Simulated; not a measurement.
# Sc, r2SCANh: a self-consistent calculation at fixed positions

Program: an electronic-structure code (development build), plane waves with its own PAW datasets. The system is an isolated atom, molecule or cluster in a periodic box.

## Input

Lengths are in Å, energies in eV and positions fractional. Keys for the starting density, mixing and convergence are left out.

```yaml
crystal:
  lattice:
    - [9.532461, 0.0, 0.0]
    - [0.0, 9.157926, 0.0]
    - [0.0, 0.0, 9.427556]
  atoms:
    - { symbol: Sc, position: [0.5, 0.5, 0.5], spin: 1.0 }
kpoints:
  mp_grid: { grid: [1, 1, 1], shift: [0, 0, 0] }
magnetization:
  spin_polarized: true
scf:
  occupations: { method: fermi_dirac, width: 0.0151 }
hamiltonian:
  pseudopotentials: { kind: paw }
  xc: r2scanh
basis:
  ecutwfc: 500
```

## Result

- Free energy: -2136.5124 eV per cell, -2136.5124 eV per atom (its zero depends on the PAW datasets)
- Valence electrons: 11
- k-points at the start of the run: 1
- Spin: collinear
- Total spin moment of the cell: about 1.0 μB

Electrons near each atom are the smooth valence density's integral over a sphere (radii in Å: Sc 1.40). The spheres may overlap, only waves up to 11 Å⁻¹ are summed, and the values aren't ionic charges. The spin moments are the program's own, from other spheres that don't overlap.

| Atom | Electrons | Spin moment, μB |
|---|---|---|
| Sc 1 | 9.25 | 1.00 |

Long-wave Fourier components of the smooth valence density, as its integral over the cell times exp(-iG·r), in electrons:

| h k l | d, Å | Re | Im |
|---|---|---|---|
| 1 0 0 | 9.533 | -10.1 | 0.00 |
| 0 0 1 | 9.428 | -10.1 | 0.00 |
| 0 1 0 | 9.158 | -10.0 | 0.00 |
| 1 0 1 | 6.703 | 9.38 | 0.00 |
| 1 0 -1 | 6.703 | 9.38 | 0.00 |
| 1 1 0 | 6.604 | 9.34 | 0.00 |
| 1 -1 0 | 6.604 | 9.34 | 0.00 |
| 0 1 1 | 6.569 | 9.31 | 0.00 |
| 0 1 -1 | 6.569 | 9.31 | 0.00 |
| 1 1 1 | 5.409 | -8.74 | 0.00 |
| 1 1 -1 | 5.409 | -8.74 | 0.00 |
| 1 -1 1 | 5.409 | -8.74 | 0.00 |
| 1 -1 -1 | 5.409 | -8.74 | 0.00 |
| 2 0 0 | 4.766 | 8.38 | 0.00 |

This state isn't known to be the ground state.
